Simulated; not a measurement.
# Tl2Ba2Ag2, PBE: a self-consistent calculation at fixed positions

Program: an electronic-structure code (development build), plane waves with its own PAW datasets. The cell is a known structure type with other elements put in, at an estimated volume. It was generated, and needn't be a real material.

## Input

Lengths are in Å, energies in eV and positions fractional. Keys for the starting density, mixing and convergence are left out.

```yaml
crystal:
  lattice:
    - [2.429251, 4.207583, 0.0]
    - [-2.429251, 4.207583, 0.0]
    - [0.0, 0.0, 8.971506]
  atoms:
    - { symbol: Tl, position: [0.3333, 0.3334, 0.75] }
    - { symbol: Tl, position: [0.6666, 0.6667, 0.25] }
    - { symbol: Ba, position: [0.3333, 0.3334, 0.25] }
    - { symbol: Ba, position: [0.6666, 0.6667, 0.75] }
    - { symbol: Ag, position: [0.0, 0.0, 0.0] }
    - { symbol: Ag, position: [0.0, 0.0, 0.5] }
kpoints:
  mp_grid: { grid: [4, 4, 2], shift: [0.0, 0.0, 0.5] }
magnetization:
  spin_polarized: false
scf:
  occupations: { method: fermi_dirac }
  lower_state_search: "off"
hamiltonian:
  pseudopotentials: { kind: paw }
  xc: pbe
basis:
  ecutwfc: 420
```

## Result

- Free energy: -49965.0059 eV per cell, -8327.5010 eV per atom (its zero depends on the PAW datasets)
- Energy extrapolated to zero smearing: -49964.9249 eV per cell
- Valence electrons: 84
- k-points at the start of the run: 7
- Spin: not polarised

Electrons near each atom are the smooth valence density's integral over a sphere (radii in Å: Tl 1.40, Ba 1.40, Ag 1.40). The spheres may overlap, only waves up to 11 Å⁻¹ are summed, and the values aren't ionic charges.

| Atom | Electrons |
|---|---|
| Tl 1 | 11.48 |
| Tl 2 | 11.48 |
| Ba 3 | 7.56 |
| Ba 4 | 7.56 |
| Ag 5 | 17.93 |
| Ag 6 | 17.93 |

Long-wave Fourier components of the smooth valence density, as its integral over the cell times exp(-iG·r), in electrons:

| h k l | d, Å | Re | Im |
|---|---|---|---|
| 0 0 2 | 4.486 | 0.49 | 0.00 |
| 0 1 0 | 4.208 | 16.0 | 0.00 |
| 1 0 0 | 4.208 | 16.0 | 0.00 |
| 1 1 0 | 4.208 | 16.0 | 0.00 |
| 0 1 1 | 3.809 | 6.39 | 0.00 |
| 0 1 -1 | 3.809 | -6.39 | 0.00 |
| 1 0 1 | 3.809 | 6.39 | 0.00 |
| 1 0 -1 | 3.809 | -6.39 | 0.00 |
| 1 1 1 | 3.809 | -6.39 | 0.00 |
| 1 1 -1 | 3.809 | 6.39 | 0.00 |
| 0 1 2 | 3.069 | 36.2 | 0.00 |
| 0 1 -2 | 3.069 | 36.2 | 0.00 |
| 1 0 2 | 3.069 | 36.2 | 0.00 |
| 1 0 -2 | 3.069 | 36.2 | 0.00 |

This state isn't known to be the ground state.
